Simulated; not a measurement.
# Bi, r2SCAN: a self-consistent calculation at fixed positions

Program: an electronic-structure code (development build), plane waves with its own PAW datasets. The system is an isolated atom, molecule or cluster in a periodic box.

## Input

Lengths are in Å, energies in eV and positions fractional. Keys for the starting density, mixing and convergence are left out.

```yaml
crystal:
  lattice:
    - [7.467807, 0.0, 0.0]
    - [0.0, 7.467807, 0.0]
    - [0.0, 0.0, 7.467807]
  atoms:
    - { symbol: Bi, position: [0.5, 0.5, 0.5], spin: 3.0 }
kpoints:
  mp_grid: { grid: [1, 1, 1], shift: [0.0, 0.0, 0.0] }
magnetization:
  spin_polarized: true
scf:
  occupations: { method: cold, width: 0.0237 }
hamiltonian:
  pseudopotentials: { kind: paw }
  xc: r2scan
basis:
  ecutwfc: 500
```

## Result

- Free energy: -12408.7103 eV per cell, -12408.7103 eV per atom (its zero depends on the PAW datasets)
- Energy extrapolated to zero smearing: -12408.7103 eV per cell
- Valence electrons: 15
- k-points at the start of the run: 1
- Spin: collinear
- Total spin moment of the cell: about -3.0 μB

Electrons near each atom are the smooth valence density's integral over a sphere (radii in Å: Bi 1.40). The spheres may overlap, only waves up to 11 Å⁻¹ are summed, and the values aren't ionic charges. The spin moments are the program's own, from other spheres that don't overlap.

| Atom | Electrons | Spin moment, μB |
|---|---|---|
| Bi 1 | 12.68 | -2.98 |

Long-wave Fourier components of the smooth valence density, as its integral over the cell times exp(-iG·r), in electrons:

| h k l | d, Å | Re | Im |
|---|---|---|---|
| 0 0 1 | 7.468 | -13.3 | 0.00 |
| 0 1 0 | 7.468 | -13.3 | 0.00 |
| 1 0 0 | 7.468 | -13.3 | 0.00 |
| 0 1 1 | 5.280 | 11.8 | 0.00 |
| 0 1 -1 | 5.280 | 11.8 | 0.00 |
| 1 0 1 | 5.280 | 11.8 | 0.00 |
| 1 0 -1 | 5.280 | 11.8 | 0.00 |
| 1 1 0 | 5.280 | 11.8 | 0.00 |
| 1 -1 0 | 5.280 | 11.8 | 0.00 |
| 1 1 1 | 4.311 | -10.6 | 0.00 |
| 1 1 -1 | 4.311 | -10.6 | 0.00 |
| 1 -1 1 | 4.311 | -10.6 | 0.00 |
| 1 -1 -1 | 4.311 | -10.6 | 0.00 |
| 0 0 2 | 3.734 | 9.62 | 0.00 |

This state isn't known to be the ground state.
